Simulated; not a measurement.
# Cr2F6, PBEsol: a self-consistent calculation at fixed positions

Program: an electronic-structure code (development build), plane waves with its own PAW datasets. The cell matches entry 2102659 of the Crystallography Open Database, at 1.001 times its volume per atom.

## Input

Lengths are in Å, energies in eV and positions fractional. Keys for the starting density, mixing and convergence are left out.

```yaml
crystal:
  lattice:
    - [4.627479, 0.0, 0.0]
    - [-2.31374, 4.007518, 0.0]
    - [0.0, -2.671675, 4.388599]
  atoms:
    - { symbol: Cr, position: [0.0, 0.0, 0.0] }
    - { symbol: Cr, position: [0.5, 0.0, 0.5] }
    - { symbol: F, position: [0.909, 0.5, 0.75] }
    - { symbol: F, position: [0.25, 0.159, 0.75] }
    - { symbol: F, position: [0.591, 0.841, 0.75] }
    - { symbol: F, position: [0.091, 0.5, 0.25] }
    - { symbol: F, position: [0.75, 0.841, 0.25] }
    - { symbol: F, position: [0.409, 0.159, 0.25] }
kpoints:
  mp_grid: { grid: [5, 5, 4], shift: [0.0, 0.0, 0.5] }
magnetization:
  spin_polarized: false
scf:
  occupations: { method: fermi_dirac, width: 0.0573 }
  lower_state_search: "off"
hamiltonian:
  pseudopotentials: { kind: paw }
  xc: pbesol
basis:
  ecutwfc: 420
```

## Result

- Free energy: -11501.9712 eV per cell, -1437.7464 eV per atom (its zero depends on the PAW datasets)
- Energy extrapolated to zero smearing: -11501.8999 eV per cell
- Valence electrons: 70
- k-points at the start of the run: 30
- Spin: not polarised

Electrons near each atom are the smooth valence density's integral over a sphere (radii in Å: Cr 1.40, F 0.96). The spheres may overlap, only waves up to 11 Å⁻¹ are summed, and the values aren't ionic charges.

| Atom | Electrons |
|---|---|
| Cr 1 | 14.71 |
| Cr 2 | 14.71 |
| F 3 | 6.74 |
| F 4 | 6.74 |
| F 5 | 6.74 |
| F 6 | 6.74 |
| F 7 | 6.74 |
| F 8 | 6.74 |

Long-wave Fourier components of the smooth valence density, as its integral over the cell times exp(-iG·r), in electrons:

| h k l | d, Å | Re | Im |
|---|---|---|---|
| 1 -1 1 | 3.423 | 20.8 | 0.00 |
| 0 1 0 | 3.423 | 20.8 | 0.00 |
| 1 0 -1 | 3.423 | 20.8 | 0.00 |
| 0 1 -2 | 2.543 | 15.7 | 0.00 |
| 1 0 1 | 2.543 | 15.7 | 0.00 |
| 1 -1 -1 | 2.543 | 15.7 | 0.00 |
| 1 1 -1 | 2.314 | 1.66 | 0.00 |
| 2 -1 0 | 2.314 | 1.66 | 0.00 |
| 1 -2 1 | 2.314 | 1.66 | 0.00 |
| 0 0 2 | 2.194 | -11.5 | 0.00 |
| 2 -1 1 | 2.047 | 21.0 | 0.00 |
| 1 1 0 | 2.047 | -21.0 | 0.00 |
| 1 1 -2 | 2.047 | 21.0 | 0.00 |
| 1 -2 0 | 2.047 | 21.0 | 0.00 |

This state isn't known to be the ground state.
